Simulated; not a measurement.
# I6Al4Zr3, PBE: a self-consistent calculation at fixed positions

Program: an electronic-structure code (development build), plane waves with its own PAW datasets. The cell is a known structure type with other elements put in, at an estimated volume. It was generated, and needn't be a real material.

## Input

Lengths are in Å, energies in eV and positions fractional. Keys for the starting density, mixing and convergence are left out.

```yaml
crystal:
  lattice:
    - [2.264417, 3.922069, 0.0]
    - [-2.264417, 3.922069, 0.0]
    - [0.0, -2.614717, 22.282879]
  atoms:
    - { symbol: I, position: [0.0, 0.0, 0.0] }
    - { symbol: Al, position: [0.5362, 0.5362, 0.6086] }
    - { symbol: I, position: [0.3871, 0.3871, 0.1613] }
    - { symbol: Zr, position: [0.9173, 0.9173, 0.7519] }
    - { symbol: I, position: [0.2194, 0.2194, 0.6582] }
    - { symbol: Al, position: [0.4474, 0.4474, 0.3422] }
    - { symbol: I, position: [0.6091, 0.6091, 0.8273] }
    - { symbol: I, position: [0.4976, 0.4976, 0.4928] }
    - { symbol: Al, position: [0.0731, 0.0731, 0.2193] }
    - { symbol: I, position: [0.112, 0.112, 0.336] }
    - { symbol: Al, position: [0.1545, 0.1545, 0.4635] }
    - { symbol: Zr, position: [0.3047, 0.3047, 0.9141] }
    - { symbol: Zr, position: [0.6925, 0.6925, 0.0775] }
kpoints:
  mp_grid: { grid: [5, 5, 1], shift: [0.0, 0.0, 0.5] }
magnetization:
  spin_polarized: false
scf:
  occupations: { method: fermi_dirac }
  lower_state_search: "off"
hamiltonian:
  pseudopotentials: { kind: paw }
  xc: pbe
basis:
  ecutwfc: 420
```

## Result

- Free energy: -59767.8034 eV per cell, -4597.5233 eV per atom (its zero depends on the PAW datasets)
- Energy extrapolated to zero smearing: -59767.5166 eV per cell
- Valence electrons: 150
- k-points at the start of the run: 9
- Spin: not polarised

Electrons near each atom are the smooth valence density's integral over a sphere (radii in Å: I 1.40, Al 1.40, Zr 1.40). The spheres may overlap, only waves up to 11 Å⁻¹ are summed, and the values aren't ionic charges.

| Atom | Electrons |
|---|---|
| I 1 | 15.08 |
| Al 2 | 1.99 |
| I 3 | 15.09 |
| Zr 4 | 9.85 |
| I 5 | 15.10 |
| Al 6 | 2.11 |
| I 7 | 15.08 |
| I 8 | 15.23 |
| Al 9 | 1.92 |
| I 10 | 15.28 |
| Al 11 | 2.05 |
| Zr 12 | 9.83 |
| Zr 13 | 9.85 |

Long-wave Fourier components of the smooth valence density, as its integral over the cell times exp(-iG·r), in electrons:

| h k l | d, Å | Re | Im |
|---|---|---|---|
| 0 0 1 | 22.283 | 13.5 | 7.74 |
| 0 0 2 | 11.141 | 1.61 | 0.66 |
| 0 0 3 | 7.428 | 0.67 | -12.0 |
| 0 0 4 | 5.571 | -2.95 | -1.42 |
| 0 0 5 | 4.457 | -7.25 | 3.98 |
| 0 1 0 | 3.915 | -6.28 | -18.0 |
| 1 1 -1 | 3.915 | -6.28 | 18.0 |
| 1 0 0 | 3.915 | -6.28 | -18.0 |
| 1 1 0 | 3.895 | 13.7 | -11.4 |
| 0 1 -1 | 3.895 | 13.7 | 11.4 |
| 1 0 -1 | 3.895 | 13.7 | 11.4 |
| 1 1 -2 | 3.818 | -2.64 | -10.7 |
| 0 1 1 | 3.818 | -2.64 | 10.7 |
| 1 0 1 | 3.818 | -2.64 | 10.7 |

This state isn't known to be the ground state.
